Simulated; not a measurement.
# TiSi2, PBE: a self-consistent calculation at fixed positions

Program: an electronic-structure code (development build), plane waves with its own PAW datasets. The cell matches entry 1009012 of the Crystallography Open Database, at 0.974 times its volume per atom.

## Input

Lengths are in Å, energies in eV and positions fractional. Keys for the starting density, mixing and convergence are left out.

```yaml
crystal:
  lattice:
    - [-2.194385, 2.368331, 0.0]
    - [2.194385, 0.0, 4.498787]
    - [2.194385, 2.368331, 0.0]
  atoms:
    - { symbol: Ti, position: [0.0, 0.0, 0.0] }
    - { symbol: Si, position: [0.322, 0.644, 0.678] }
    - { symbol: Si, position: [0.678, 0.356, 0.322] }
kpoints:
  mp_grid: { grid: [6, 4, 6], shift: [0.0, 0.0, 0.0] }
magnetization:
  spin_polarized: false
scf:
  occupations: { method: fermi_dirac }
  lower_state_search: "off"
hamiltonian:
  pseudopotentials: { kind: paw }
  xc: pbe
basis:
  ecutwfc: 420
```

## Result

- Free energy: -3772.2104 eV per cell, -1257.4035 eV per atom (its zero depends on the PAW datasets)
- Energy extrapolated to zero smearing: -3772.1788 eV per cell
- Valence electrons: 20
- k-points at the start of the run: 47
- Spin: not polarised

Electrons near each atom are the smooth valence density's integral over a sphere (radii in Å: Ti 1.40, Si 1.40). The spheres may overlap, only waves up to 11 Å⁻¹ are summed, and the values aren't ionic charges.

| Atom | Electrons |
|---|---|
| Ti 1 | 10.90 |
| Si 2 | 3.39 |
| Si 3 | 3.39 |

Long-wave Fourier components of the smooth valence density, as its integral over the cell times exp(-iG·r), in electrons:

| h k l | d, Å | Re | Im |
|---|---|---|---|
| 0 1 0 | 4.499 | 6.57 | 0.00 |
| 0 0 1 | 3.031 | 6.40 | 0.00 |
| 0 1 1 | 3.031 | 6.40 | 0.00 |
| 1 0 0 | 3.031 | 6.40 | 0.00 |
| 1 -1 0 | 3.031 | 6.40 | 0.00 |
| 1 0 1 | 2.368 | 6.56 | 0.00 |
| 0 2 0 | 2.249 | 5.36 | 0.00 |
| 0 1 -1 | 2.194 | 5.69 | 0.00 |
| 0 2 1 | 2.194 | 5.69 | 0.00 |
| 1 1 0 | 2.194 | 5.69 | 0.00 |
| 1 -2 0 | 2.194 | 5.69 | 0.00 |
| 1 -1 -1 | 2.194 | 5.64 | 0.00 |
| 1 1 1 | 2.096 | 4.90 | 0.00 |
| 1 -1 1 | 2.096 | 4.90 | 0.00 |

This state isn't known to be the ground state.
